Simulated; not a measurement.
# GeI2Zr2, r2SCAN: a self-consistent calculation at fixed positions

Program: an electronic-structure code (development build), plane waves with its own PAW datasets. The cell is a known structure type with other elements put in, then strained and with its atoms displaced. It was generated, and needn't be a real material.

## Input

Lengths are in Å, energies in eV and positions fractional. Keys for the starting density, mixing and convergence are left out.

```yaml
crystal:
  lattice:
    - [3.856297, -0.073641, 0.033142]
    - [-1.991923, 3.603306, -0.047425]
    - [0.080923, -0.086992, 10.121328]
  atoms:
    - { symbol: Ge, position: [0.97806, 0.997905, 0.500034] }
    - { symbol: I, position: [0.295163, 0.659252, 0.85878] }
    - { symbol: I, position: [0.686259, 0.318456, 0.163105] }
    - { symbol: Zr, position: [0.345169, 0.665312, 0.34532] }
    - { symbol: Zr, position: [0.635099, 0.315925, 0.664744] }
kpoints:
  mp_grid: { grid: [5, 5, 2], shift: [0.5, 0.0, 0.5] }
magnetization:
  spin_polarized: false
scf:
  occupations: { method: fermi_dirac, width: 0.0915 }
  lower_state_search: "off"
hamiltonian:
  pseudopotentials: { kind: paw }
  xc: r2scan
basis:
  ecutwfc: 500
```

## Result

- Free energy: -27753.2862 eV per cell, -5550.6572 eV per atom (its zero depends on the PAW datasets)
- Energy extrapolated to zero smearing: -27753.2589 eV per cell
- Valence electrons: 72
- k-points at the start of the run: 25
- Spin: not polarised

Electrons near each atom are the smooth valence density's integral over a sphere (radii in Å: Ge 1.40, I 1.40, Zr 1.40). The spheres may overlap, only waves up to 11 Å⁻¹ are summed, and the values aren't ionic charges.

| Atom | Electrons |
|---|---|
| Ge 1 | 13.21 |
| I 2 | 15.17 |
| I 3 | 15.19 |
| Zr 4 | 9.92 |
| Zr 5 | 9.83 |

Long-wave Fourier components of the smooth valence density, as its integral over the cell times exp(-iG·r), in electrons:

| h k l | d, Å | Re | Im |
|---|---|---|---|
| 0 0 1 | 10.119 | -6.94 | -0.89 |
| 0 0 2 | 5.060 | -4.48 | 1.76 |
| 0 1 0 | 3.564 | -6.71 | -0.99 |
| 1 -1 0 | 3.444 | -10.3 | 1.49 |
| 0 1 -1 | 3.380 | -7.40 | 0.59 |
| 0 0 3 | 3.373 | -18.3 | 3.16 |
| 0 1 1 | 3.344 | -19.2 | 0.20 |
| 1 0 0 | 3.339 | -5.15 | 0.48 |
| 1 -1 1 | 3.283 | -19.0 | 0.10 |
| 1 -1 -1 | 3.238 | -12.0 | -1.25 |
| 1 0 1 | 3.177 | -1.87 | -1.61 |
| 1 0 -1 | 3.165 | -17.9 | -2.82 |
| 0 1 -2 | 2.937 | 40.2 | 5.56 |
| 0 1 2 | 2.891 | -10.4 | 1.02 |

This state isn't known to be the ground state.
